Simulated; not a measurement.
# Na2C2, PBE: a self-consistent calculation at fixed positions

Program: an electronic-structure code (development build), plane waves with its own PAW datasets. The cell is strained, with displaced atoms. It was generated, and needn't be a real material.

## Input

Lengths are in Å, energies in eV and positions fractional. Keys for the starting density, mixing and convergence are left out.

```yaml
crystal:
  lattice:
    - [-1.997202, 3.123321, 2.570413]
    - [4.072965, 0.007293, 0.052436]
    - [2.008345, 3.204187, -2.657843]
  atoms:
    - { symbol: Na, position: [0.227139, 0.990119, 0.248476] }
    - { symbol: Na, position: [0.770113, 0.012312, 0.753321] }
    - { symbol: C, position: [0.393128, 0.382564, 0.603644] }
    - { symbol: C, position: [0.615628, 0.600805, 0.384403] }
kpoints:
  mp_grid: { grid: [5, 6, 5], shift: [0.0, 0.5, 0.5] }
magnetization:
  spin_polarized: false
scf:
  occupations: { method: fermi_dirac }
  lower_state_search: "off"
hamiltonian:
  pseudopotentials: { kind: paw }
  xc: pbe
basis:
  ecutwfc: 420
```

## Result

- Free energy: -3473.3698 eV per cell, -868.3425 eV per atom (its zero depends on the PAW datasets)
- Energy extrapolated to zero smearing: -3473.3698 eV per cell
- Valence electrons: 26
- k-points at the start of the run: 75
- Spin: not polarised

Electrons near each atom are the smooth valence density's integral over a sphere (radii in Å: Na 1.40, C 1.06). The spheres may overlap, only waves up to 11 Å⁻¹ are summed, and the values aren't ionic charges.

| Atom | Electrons |
|---|---|
| Na 1 | 8.34 |
| Na 2 | 8.34 |
| C 3 | 4.45 |
| C 4 | 4.46 |

Long-wave Fourier components of the smooth valence density, as its integral over the cell times exp(-iG·r), in electrons:

| h k l | d, Å | Re | Im |
|---|---|---|---|
| 0 0 1 | 4.109 | -4.56 | -0.18 |
| 1 0 0 | 3.998 | -2.68 | 0.15 |
| 0 1 1 | 3.430 | 6.80 | 0.50 |
| 1 -1 0 | 3.417 | 6.52 | -0.44 |
| 0 1 0 | 3.265 | 9.76 | -0.31 |
| 1 -1 -1 | 3.185 | 9.83 | 0.75 |
| 1 0 1 | 3.163 | -8.25 | 0.01 |
| 1 0 -1 | 2.639 | 13.1 | 0.14 |
| 1 -1 1 | 2.288 | -14.1 | -0.02 |
| 0 1 2 | 2.267 | -14.0 | -0.09 |
| 1 1 1 | 2.256 | -13.7 | -0.09 |
| 2 -1 0 | 2.222 | -13.5 | -0.03 |
| 0 1 -1 | 2.127 | -0.08 | 0.01 |
| 1 1 0 | 2.098 | 2.74 | 0.01 |

This state isn't known to be the ground state.
